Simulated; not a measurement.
# Bi2Nb6, HSE06: a self-consistent calculation at fixed positions

Program: an electronic-structure code (development build), plane waves with its own PAW datasets. The cell is a known structure type with other elements put in, then strained and with its atoms displaced. It was generated, and needn't be a real material.

## Input

Lengths are in Å, energies in eV and positions fractional. Keys for the starting density, mixing and convergence are left out.

```yaml
crystal:
  lattice:
    - [5.917605, -0.285173, 0.099904]
    - [-0.285173, 5.640843, -0.070864]
    - [0.099904, -0.070864, 5.297548]
  atoms:
    - { symbol: Bi, position: [0.984206, 0.995724, 0.959212] }
    - { symbol: Bi, position: [0.498911, 0.522775, 0.480456] }
    - { symbol: Nb, position: [0.253482, 0.001738, 0.518535] }
    - { symbol: Nb, position: [0.501122, 0.75976, 0.984464] }
    - { symbol: Nb, position: [0.722789, 0.988141, 0.517529] }
    - { symbol: Nb, position: [0.526994, 0.255148, 0.01579] }
    - { symbol: Nb, position: [0.022007, 0.509525, 0.726213] }
    - { symbol: Nb, position: [0.040263, 0.522005, 0.249409] }
kpoints:
  mp_grid: { grid: [2, 2, 2], shift: [0, 0, 0] }
magnetization:
  spin_polarized: false
scf:
  occupations: { method: fermi_dirac }
hamiltonian:
  pseudopotentials: { kind: paw }
  xc: hse06
basis:
  ecutwfc: 420
```

## Result

The hybrid ran on the mesh above. Its free energy and density were then corrected to a 3×3×4 mesh, by adding the change that a PBE run showed between the two meshes.

- Free energy: -52123.7094 eV per cell, -6515.4637 eV per atom (its zero depends on the PAW datasets)
- Valence electrons: 108
- k-points at the start of the run: 8
- Spin: not polarised

Electrons near each atom are the smooth valence density's integral over a sphere (radii in Å: Bi 1.40, Nb 1.40). The spheres may overlap, only waves up to 11 Å⁻¹ are summed, and the values aren't ionic charges.

| Atom | Electrons |
|---|---|
| Bi 1 | 13.01 |
| Bi 2 | 13.04 |
| Nb 3 | 11.15 |
| Nb 4 | 11.21 |
| Nb 5 | 11.19 |
| Nb 6 | 11.12 |
| Nb 7 | 11.27 |
| Nb 8 | 11.24 |

Long-wave Fourier components of the smooth valence density, as the integral over the cell of the density times exp(-iG·r), in electrons:

| h k l | d, Å | Re | Im |
|---|---|---|---|
| 1 0 0 | 5.893 | -2.47 | -1.32 |
| 0 1 0 | 5.619 | 0.54 | 4.84 |
| 0 0 1 | 5.294 | -1.80 | 3.79 |
| 1 -1 0 | 4.281 | -0.12 | 4.21 |
| 1 0 1 | 4.006 | 1.78 | 6.62 |
| 0 1 -1 | 3.899 | 4.84 | -7.65 |
| 1 1 0 | 3.882 | 2.10 | 4.48 |
| 1 0 -1 | 3.874 | 3.88 | -0.81 |
| 0 1 1 | 3.809 | 2.83 | 3.99 |
| 1 -1 1 | 3.400 | -0.79 | 0.52 |
| 1 -1 -1 | 3.262 | 1.54 | -1.80 |
| 1 1 1 | 3.139 | 6.12 | 2.30 |
| 1 1 -1 | 3.121 | 1.39 | 1.63 |
| 2 0 0 | 2.946 | 27.6 | -7.75 |

This state isn't known to be the ground state.
